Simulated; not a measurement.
# AuGa2, r2SCAN: a self-consistent calculation at fixed positions

Program: an electronic-structure code (development build), plane waves with its own PAW datasets. The cell is disordered. It was generated, and needn't be a real material.

## Input

Lengths are in Å, energies in eV and positions fractional. Keys for the starting density, mixing and convergence are left out.

```yaml
crystal:
  lattice:
    - [4.234343, 0.128267, -0.365508]
    - [0.240978, 3.988104, -0.076353]
    - [-0.573287, -1.022039, 3.558521]
  atoms:
    - { symbol: Au, position: [0.859438, 0.454942, 0.025688] }
    - { symbol: Ga, position: [0.446444, 0.222528, 0.365353] }
    - { symbol: Ga, position: [0.181151, 0.826462, 0.707936] }
kpoints:
  mp_grid: { grid: [5, 5, 5], shift: [0.0, 0.5, 0.0] }
magnetization:
  spin_polarized: false
scf:
  occupations: { method: cold, width: 0.0889 }
  lower_state_search: "off"
hamiltonian:
  pseudopotentials: { kind: paw }
  xc: r2scan
basis:
  ecutwfc: 500
```

## Result

- Free energy: -20743.9052 eV per cell, -6914.6351 eV per atom (its zero depends on the PAW datasets)
- Energy extrapolated to zero smearing: -20743.9045 eV per cell
- Valence electrons: 45
- k-points at the start of the run: 63
- Spin: not polarised

Electrons near each atom are the smooth valence density's integral over a sphere (radii in Å: Au 1.40, Ga 1.40). The spheres may overlap, only waves up to 11 Å⁻¹ are summed, and the values aren't ionic charges.

| Atom | Electrons |
|---|---|
| Au 1 | 17.89 |
| Ga 2 | 12.00 |
| Ga 3 | 11.97 |

Long-wave Fourier components of the smooth valence density, as the integral over the cell of the density times exp(-iG·r), in electrons:

| h k l | d, Å | Re | Im |
|---|---|---|---|
| 1 0 0 | 4.125 | 3.73 | -1.71 |
| 0 1 0 | 3.812 | -6.95 | -4.89 |
| 0 0 1 | 3.482 | 4.00 | -0.01 |
| 0 1 -1 | 3.042 | 1.69 | -4.15 |
| 1 0 -1 | 3.018 | 4.92 | 4.26 |
| 1 1 0 | 2.829 | 0.08 | -3.01 |
| 1 -1 0 | 2.771 | -12.9 | -21.5 |
| 1 1 -1 | 2.745 | -8.08 | -26.8 |
| 1 0 1 | 2.406 | 16.0 | 18.5 |
| 0 1 1 | 2.267 | -22.3 | 4.54 |
| 1 -1 1 | 2.231 | -6.95 | -2.41 |
| 1 -1 -1 | 2.110 | -5.34 | 6.05 |
| 2 0 0 | 2.062 | -0.52 | 6.28 |
| 2 0 -1 | 1.982 | -13.1 | 13.4 |

This state isn't known to be the ground state.
